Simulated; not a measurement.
# F8Ba2Ni2, PBE +U: a self-consistent calculation at fixed positions

Program: an electronic-structure code (development build), plane waves with its own PAW datasets. The cell is a known structure type with other elements put in, then strained and with its atoms displaced. It was generated, and needn't be a real material.

## Input

Lengths are in Å, energies in eV and positions fractional. Keys for the starting density, mixing and convergence are left out.

```yaml
crystal:
  lattice:
    - [4.438446, -0.008229, -0.05817]
    - [2.232067, -6.892892, -0.112671]
    - [0.072141, -0.066416, -5.489496]
  atoms:
    - { symbol: F, position: [0.94756, 0.124796, 0.956818] }
    - { symbol: F, position: [0.102565, 0.862325, 0.486122] }
    - { symbol: F, position: [0.454662, 0.03387, 0.616838] }
    - { symbol: F, position: [0.538959, 0.968482, 0.183749] }
    - { symbol: F, position: [0.329071, 0.395383, 0.78298] }
    - { symbol: F, position: [0.686377, 0.600928, 0.25837] }
    - { symbol: F, position: [0.33276, 0.337264, 0.255123] }
    - { symbol: F, position: [0.696773, 0.660091, 0.688158] }
    - { symbol: Ba, position: [0.110124, 0.718221, 0.021382] }
    - { symbol: Ba, position: [0.817091, 0.268049, 0.510424] }
    - { symbol: Ni, position: [0.461299, 0.185007, 0.98174] }
    - { symbol: Ni, position: [0.609826, 0.832649, 0.469877] }
kpoints:
  mp_grid: { grid: [4, 3, 4], shift: [0.5, 0.5, 0.5] }
magnetization:
  spin_polarized: true
scf:
  occupations: { method: fermi_dirac }
hamiltonian:
  pseudopotentials: { kind: paw }
  xc: pbe
  hubbard:
    projectors: all-electron-ortho-atomic
    sites: [{ species: Ni, l: d, u_eff: 2.24 }]
basis:
  ecutwfc: 420
```

## Result

- Free energy: -30052.8784 eV per cell, -2504.4065 eV per atom (its zero depends on the PAW datasets)
- Energy extrapolated to zero smearing: -30052.8753 eV per cell
- Valence electrons: 112
- k-points at the start of the run: 24
- Spin: collinear
- Total spin moment of the cell: about 0.0 μB

Electrons near each atom are the smooth valence density's integral over a sphere (radii in Å: F 0.96, Ba 1.40, Ni 1.38). The spheres may overlap, only waves up to 11 Å⁻¹ are summed, and the values aren't ionic charges. The spin moments are the program's own, from other spheres that don't overlap.

| Atom | Electrons | Spin moment, μB |
|---|---|---|
| F 1 | 6.69 | -0.07 |
| F 2 | 6.69 | 0.08 |
| F 3 | 6.88 | 0.03 |
| F 4 | 6.83 | -0.01 |
| F 5 | 6.78 | -0.04 |
| F 6 | 6.73 | 0.03 |
| F 7 | 6.75 | -0.06 |
| F 8 | 6.84 | 0.05 |
| Ba 9 | 7.35 | 0.00 |
| Ba 10 | 7.38 | 0.00 |
| Ni 11 | 18.13 | -1.56 |
| Ni 12 | 19.54 | 1.47 |

Long-wave Fourier components of the smooth valence density, as its integral over the cell times exp(-iG·r), in electrons:

| h k l | d, Å | Re | Im |
|---|---|---|---|
| 0 1 0 | 6.887 | 16.9 | -0.81 |
| 0 0 1 | 5.487 | -4.11 | -2.70 |
| 0 1 1 | 4.343 | 2.92 | -27.2 |
| 0 1 -1 | 4.242 | -9.12 | -25.4 |
| 1 1 0 | 4.228 | -26.1 | 7.87 |
| 1 0 0 | 4.220 | -31.6 | 6.35 |
| 0 2 0 | 3.444 | -17.3 | 0.90 |
| 1 1 1 | 3.402 | 3.29 | 25.4 |
| 1 0 1 | 3.373 | 4.72 | -11.5 |
| 1 0 -1 | 3.317 | -1.86 | -17.9 |
| 1 1 -1 | 3.298 | 7.73 | 17.6 |
| 1 2 0 | 3.196 | 11.7 | -5.05 |
| 1 -1 0 | 3.186 | 7.55 | -3.90 |
| 0 2 1 | 2.949 | 5.72 | -28.7 |

This state isn't known to be the ground state.
